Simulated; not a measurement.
# Sb4Pr2Pd2, a composed functional: a self-consistent calculation at fixed positions

Program: an electronic-structure code (development build), plane waves with its own PAW datasets. The cell is strained, with displaced atoms. It was generated, and needn't be a real material.

## Input

Lengths are in Å, energies in eV and positions fractional. Keys for the starting density, mixing and convergence are left out.

```yaml
crystal:
  lattice:
    - [4.541713, 0.006829, -0.003017]
    - [0.006829, 4.365979, 0.030311]
    - [-0.006618, 0.066488, 9.908318]
  atoms:
    - { symbol: Sb, position: [0.759091, 0.2372, 0.502813] }
    - { symbol: Sb, position: [0.210855, 0.71861, 0.491915] }
    - { symbol: Sb, position: [0.231783, 0.201971, 0.652871] }
    - { symbol: Sb, position: [0.73647, 0.732012, 0.342812] }
    - { symbol: Pr, position: [0.215725, 0.244761, 0.267658] }
    - { symbol: Pr, position: [0.737389, 0.761283, 0.758564] }
    - { symbol: Pd, position: [0.730421, 0.211078, 0.990427] }
    - { symbol: Pd, position: [0.226955, 0.801922, 0.001828] }
kpoints:
  mp_grid: { grid: [4, 4, 2], shift: [0.0, 0.0, 0.5] }
magnetization:
  spin_polarized: false
scf:
  occupations: { method: fermi_dirac, width: 0.0544 }
  lower_state_search: "off"
hamiltonian:
  pseudopotentials: { kind: paw }
  xc:
    exchange: { pbe: { weight: 1.0, kappa: 0.762, mu: 0.1382 } }
    correlation: lda
basis:
  ecutwfc: 420
```

## Result

- Free energy: -53622.0322 eV per cell, -6702.7540 eV per atom (its zero depends on the PAW datasets)
- Energy extrapolated to zero smearing: -53621.8885 eV per cell
- Valence electrons: 122
- k-points at the start of the run: 16
- Spin: not polarised

Electrons near each atom are the smooth valence density's integral over a sphere (radii in Å: Sb 1.40, Pr 1.40, Pd 1.40). The spheres may overlap, only waves up to 11 Å⁻¹ are summed, and the values aren't ionic charges.

| Atom | Electrons |
|---|---|
| Sb 1 | 13.59 |
| Sb 2 | 13.60 |
| Sb 3 | 13.46 |
| Sb 4 | 13.49 |
| Pr 5 | 10.54 |
| Pr 6 | 10.46 |
| Pd 7 | 17.05 |
| Pd 8 | 17.04 |

Long-wave Fourier components of the smooth valence density, as its integral over the cell times exp(-iG·r), in electrons:

| h k l | d, Å | Re | Im |
|---|---|---|---|
| 0 0 1 | 9.908 | -10.3 | 0.20 |
| 0 0 2 | 4.954 | 27.5 | 5.10 |
| 1 0 0 | 4.542 | 5.36 | 0.56 |
| 0 1 0 | 4.366 | 9.90 | -0.12 |
| 1 0 -1 | 4.131 | -4.15 | 2.02 |
| 1 0 1 | 4.127 | -2.78 | 0.44 |
| 0 1 1 | 4.015 | 11.7 | 5.51 |
| 0 1 -1 | 3.975 | 4.19 | -3.09 |
| 1 0 -2 | 3.350 | 19.8 | 0.99 |
| 1 0 2 | 3.345 | -15.2 | -2.02 |
| 0 0 3 | 3.303 | 25.9 | 1.36 |
| 0 1 2 | 3.298 | -11.2 | -4.69 |
| 0 1 -2 | 3.253 | 20.4 | 2.36 |
| 1 1 0 | 3.152 | 11.4 | -0.72 |

This state isn't known to be the ground state.
